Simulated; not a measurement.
# Ge3O4F3As, a composed functional: a self-consistent calculation at fixed positions

Program: an electronic-structure code (development build), plane waves with its own PAW datasets. The cell is a known structure type with other elements put in, at an estimated volume. It was generated, and needn't be a real material.

## Input

Lengths are in Å, energies in eV and positions fractional. Keys for the starting density, mixing and convergence are left out.

```yaml
crystal:
  lattice:
    - [5.661295, 3.268546, 1.491234]
    - [-5.661295, 3.268546, 1.491234]
    - [0.0, -6.537102, 1.491234]
  atoms:
    - { symbol: Ge, position: [0.6333, 0.6295, 0.2732] }
    - { symbol: Ge, position: [0.2732, 0.6333, 0.6295] }
    - { symbol: Ge, position: [0.6295, 0.2732, 0.6333] }
    - { symbol: O, position: [0.183, 0.181, 0.978] }
    - { symbol: O, position: [0.978, 0.183, 0.181] }
    - { symbol: O, position: [0.181, 0.978, 0.183] }
    - { symbol: F, position: [0.363, 0.488, 0.824] }
    - { symbol: F, position: [0.824, 0.363, 0.488] }
    - { symbol: F, position: [0.488, 0.824, 0.363] }
    - { symbol: O, position: [0.648, 0.648, 0.648] }
    - { symbol: As, position: [0.0, 0.0, 0.0] }
kpoints:
  mp_grid: { grid: [5, 5, 5], shift: [0.0, 0.0, 0.0] }
magnetization:
  spin_polarized: false
scf:
  occupations: { method: cold, width: 0.0387 }
  lower_state_search: "off"
hamiltonian:
  pseudopotentials: { kind: paw }
  xc:
    exchange: { pbe: { weight: 1.0, kappa: 0.977, mu: 0.2752 } }
    correlation: lyp
basis:
  ecutwfc: 420
```

## Result

- Free energy: -22586.6272 eV per cell, -2053.3297 eV per atom (its zero depends on the PAW datasets)
- Energy extrapolated to zero smearing: -22586.6272 eV per cell
- Valence electrons: 102
- k-points at the start of the run: 23
- Spin: not polarised

Electrons near each atom are the smooth valence density's integral over a sphere (radii in Å: Ge 1.40, O 0.95, F 0.96, As 1.40). The spheres may overlap, only waves up to 11 Å⁻¹ are summed, and the values aren't ionic charges.

| Atom | Electrons |
|---|---|
| Ge 1 | 12.65 |
| Ge 2 | 12.65 |
| Ge 3 | 12.65 |
| O 4 | 6.30 |
| O 5 | 6.30 |
| O 6 | 6.30 |
| F 7 | 6.71 |
| F 8 | 6.71 |
| F 9 | 6.71 |
| O 10 | 5.97 |
| As 11 | 21.34 |

Long-wave Fourier components of the smooth valence density, as its integral over the cell times exp(-iG·r), in electrons:

| h k l | d, Å | Re | Im |
|---|---|---|---|
| 0 1 -1 | 5.661 | 19.0 | 8.13 |
| 1 -1 0 | 5.661 | 19.0 | 8.13 |
| 1 0 -1 | 5.661 | 19.0 | -8.13 |
| 0 0 1 | 4.070 | -5.81 | 1.01 |
| 0 1 0 | 4.070 | -5.81 | 1.01 |
| 1 0 0 | 4.070 | -5.81 | 1.01 |
| 1 -1 1 | 3.305 | 29.6 | -10.9 |
| 1 1 -1 | 3.305 | 29.6 | -10.9 |
| 1 -1 -1 | 3.305 | 29.6 | 10.9 |
| 1 1 -2 | 3.268 | -2.69 | 23.7 |
| 1 -2 1 | 3.268 | -2.69 | 23.7 |
| 2 -1 -1 | 3.268 | -2.69 | -23.7 |
| 0 1 -2 | 2.854 | 20.0 | -14.5 |
| 0 2 -1 | 2.854 | 19.6 | -1.27 |

This state isn't known to be the ground state.
